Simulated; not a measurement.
# KRh2P2, a composed functional: a self-consistent calculation at fixed positions

Program: an electronic-structure code (development build), plane waves with its own PAW datasets. The cell is strained, with displaced atoms. It was generated, and needn't be a real material.

## Input

Lengths are in Å, energies in eV and positions fractional. Keys for the starting density, mixing and convergence are left out.

```yaml
crystal:
  lattice:
    - [0.028085, 3.88739, -0.02978]
    - [4.075801, 0.028085, 0.01835]
    - [2.021266, 2.007521, -6.552083]
  atoms:
    - { symbol: K, position: [0.017509, 0.013174, 0.974788] }
    - { symbol: Rh, position: [0.783353, 0.247528, 0.491106] }
    - { symbol: Rh, position: [0.268242, 0.738573, 0.486863] }
    - { symbol: P, position: [0.383313, 0.332116, 0.291563] }
    - { symbol: P, position: [0.649426, 0.636905, 0.719836] }
kpoints:
  mp_grid: { grid: [5, 5, 3], shift: [0.0, 0.5, 0.0] }
magnetization:
  spin_polarized: false
scf:
  occupations: { method: fermi_dirac, width: 0.0151 }
  lower_state_search: "off"
hamiltonian:
  pseudopotentials: { kind: paw }
  xc: { exchange: r2scan, correlation: pbe }
basis:
  ecutwfc: 500
```

## Result

- Free energy: -15893.8613 eV per cell, -3178.7723 eV per atom (its zero depends on the PAW datasets)
- Energy extrapolated to zero smearing: -15893.8610 eV per cell
- Valence electrons: 53
- k-points at the start of the run: 38
- Spin: not polarised

Electrons near each atom are the smooth valence density's integral over a sphere (radii in Å: K 1.40, Rh 1.40, P 1.39). The spheres may overlap, only waves up to 11 Å⁻¹ are summed, and the values aren't ionic charges.

| Atom | Electrons |
|---|---|
| K 1 | 7.85 |
| Rh 2 | 16.39 |
| Rh 3 | 16.36 |
| P 4 | 4.81 |
| P 5 | 4.54 |

Long-wave Fourier components of the smooth valence density, as its integral over the cell times exp(-iG·r), in electrons:

| h k l | d, Å | Re | Im |
|---|---|---|---|
| 0 0 1 | 6.546 | -24.7 | -0.83 |
| 0 1 0 | 3.901 | 2.24 | -0.84 |
| 0 1 1 | 3.881 | 3.50 | 0.34 |
| 1 0 1 | 3.742 | 1.49 | 0.85 |
| 1 0 0 | 3.711 | 3.65 | -0.49 |
| 0 0 2 | 3.273 | 23.9 | 5.12 |
| 0 1 -1 | 2.992 | 8.33 | -0.78 |
| 0 1 2 | 2.965 | 6.62 | 1.01 |
| 1 0 2 | 2.925 | 9.29 | 0.45 |
| 1 0 -1 | 2.881 | 6.66 | -1.29 |
| 1 1 1 | 2.833 | -12.4 | 0.71 |
| 1 -1 0 | 2.793 | -12.0 | 3.39 |
| 1 1 2 | 2.604 | 22.5 | 0.94 |
| 1 1 0 | 2.595 | 22.3 | -3.02 |

This state isn't known to be the ground state.
